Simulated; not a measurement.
# PCe3In, PBE: a self-consistent calculation at fixed positions

Program: an electronic-structure code (development build), plane waves with its own PAW datasets. The cell is a known structure type with other elements put in, then strained and with its atoms displaced. It was generated, and needn't be a real material.

## Input

Lengths are in Å, energies in eV and positions fractional. Keys for the starting density, mixing and convergence are left out.

```yaml
crystal:
  lattice:
    - [5.057373, -0.006411, 0.01211]
    - [-0.006411, 5.044, 0.008842]
    - [0.01211, 0.008842, 5.165983]
  atoms:
    - { symbol: P, position: [0.531599, 0.483389, 0.51292] }
    - { symbol: Ce, position: [0.490129, 0.497908, 0.001064] }
    - { symbol: Ce, position: [0.998878, 0.520534, 0.510869] }
    - { symbol: Ce, position: [0.479303, 0.005342, 0.515599] }
    - { symbol: In, position: [0.00893, 0.986184, 0.013303] }
kpoints:
  mp_grid: { grid: [4, 4, 4], shift: [0.0, 0.0, 0.5] }
magnetization:
  spin_polarized: true
scf:
  occupations: { method: fermi_dirac }
hamiltonian:
  pseudopotentials: { kind: paw }
  xc: pbe
basis:
  ecutwfc: 420
```

## Result

- Free energy: -26082.0676 eV per cell, -5216.4135 eV per atom (its zero depends on the PAW datasets)
- Energy extrapolated to zero smearing: -26081.8574 eV per cell
- Valence electrons: 54
- k-points at the start of the run: 32
- Spin: collinear, with every site's spin moment under 0.01 μB

Electrons near each atom are the smooth valence density's integral over a sphere (radii in Å: P 1.39, Ce 1.40, In 1.40). The spheres may overlap, only waves up to 11 Å⁻¹ are summed, and the values aren't ionic charges.

| Atom | Electrons |
|---|---|
| P 1 | 5.53 |
| Ce 2 | 9.50 |
| Ce 3 | 9.59 |
| Ce 4 | 9.57 |
| In 5 | 11.45 |

Long-wave Fourier components of the smooth valence density, as its integral over the cell times exp(-iG·r), in electrons:

| h k l | d, Å | Re | Im |
|---|---|---|---|
| 0 0 1 | 5.166 | -1.49 | 0.77 |
| 1 0 0 | 5.057 | -1.29 | -1.40 |
| 0 1 0 | 5.044 | -1.38 | 1.21 |
| 1 0 1 | 3.623 | 5.30 | -1.76 |
| 0 1 1 | 3.615 | 5.41 | -0.34 |
| 1 0 -1 | 3.605 | 5.32 | 0.42 |
| 0 1 -1 | 3.603 | 5.29 | 1.14 |
| 1 -1 0 | 3.576 | 5.35 | -3.50 |
| 1 1 0 | 3.567 | 5.45 | 0.61 |
| 1 1 1 | 2.943 | 18.7 | -0.60 |
| 1 -1 1 | 2.941 | 18.7 | -0.19 |
| 1 -1 -1 | 2.939 | 18.6 | 2.22 |
| 1 1 -1 | 2.927 | 18.5 | 1.81 |
| 0 0 2 | 2.583 | 17.6 | -2.48 |

This state isn't known to be the ground state. An open f shell has many self-consistent states, and a run often ends in a higher one.
